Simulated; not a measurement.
# PdCrS2, a composed functional: a self-consistent calculation at fixed positions

Program: an electronic-structure code (development build), plane waves with its own PAW datasets. The cell is a known structure type with other elements put in, then strained and with its atoms displaced. It was generated, and needn't be a real material.

## Input

Lengths are in Å, energies in eV and positions fractional. Keys for the starting density, mixing and convergence are left out.

```yaml
crystal:
  lattice:
    - [1.728228, 3.029457, -0.017766]
    - [-1.74567, 3.039527, -0.013019]
    - [-1.749608, 0.980013, 7.133587]
  atoms:
    - { symbol: Pd, position: [0.867403, 0.246711, 0.505319], spin: 1.0 }
    - { symbol: Cr, position: [0.325954, 0.353249, 0.971594], spin: 3.0 }
    - { symbol: S, position: [0.973393, 0.100746, 0.833446], spin: 0.0 }
    - { symbol: S, position: [0.703217, 0.563195, 0.161084], spin: 0.0 }
kpoints:
  mp_grid: { grid: [4, 4, 2], shift: [0, 0, 0] }
magnetization:
  spin_polarized: true
scf:
  occupations: { method: fermi_dirac }
hamiltonian:
  pseudopotentials: { kind: paw }
  xc:
    exchange: hjs_pbesol
    correlation: pbesol
    exx: { coeff: 0.165, omega: 0.153 }
basis:
  ecutwfc: 420
```

## Result

The hybrid ran on the mesh above. Its free energy and density were then corrected to a 6×6×3 mesh, by adding the change that a PBEsol run showed between the two meshes.

- Free energy: -12052.7998 eV per cell, -3013.2000 eV per atom (its zero depends on the PAW datasets)
- Valence electrons: 44
- k-points at the start of the run: 20
- Spin: collinear
- Total spin moment of the cell: about 2.6 μB

Electrons near each atom are the smooth valence density's integral over a sphere (radii in Å: Pd 1.40, Cr 1.40, S 1.32). The spheres may overlap, only waves up to 11 Å⁻¹ are summed, and the values aren't ionic charges. The spin moments are the program's own, from other spheres that don't overlap.

| Atom | Electrons | Spin moment, μB |
|---|---|---|
| Pd 1 | 17.05 | -0.20 |
| Cr 2 | 13.79 | 2.54 |
| S 3 | 5.69 | -0.08 |
| S 4 | 5.39 | -0.08 |

Long-wave Fourier components of the smooth valence density, as its integral over the cell times exp(-iG·r), in electrons:

| h k l | d, Å | Re | Im |
|---|---|---|---|
| 0 0 1 | 7.136 | 1.42 | 2.89 |
| 0 0 2 | 3.568 | 19.6 | 2.59 |
| 1 1 0 | 3.009 | 6.81 | -2.95 |
| 0 1 1 | 2.992 | -2.11 | 6.86 |
| 1 0 0 | 2.975 | 5.28 | 3.15 |
| 1 1 1 | 2.912 | -13.7 | 15.5 |
| 0 1 0 | 2.911 | -5.57 | -19.1 |
| 1 0 -1 | 2.901 | -13.7 | -17.1 |
| 1 1 -1 | 2.651 | -8.62 | 11.5 |
| 0 1 2 | 2.629 | -1.24 | -15.2 |
| 1 0 1 | 2.614 | -7.68 | -12.1 |
| 0 1 -1 | 2.472 | -8.07 | 1.58 |
| 1 0 -2 | 2.470 | -1.81 | -0.56 |
| 1 1 2 | 2.464 | -0.45 | 1.30 |

This state isn't known to be the ground state.
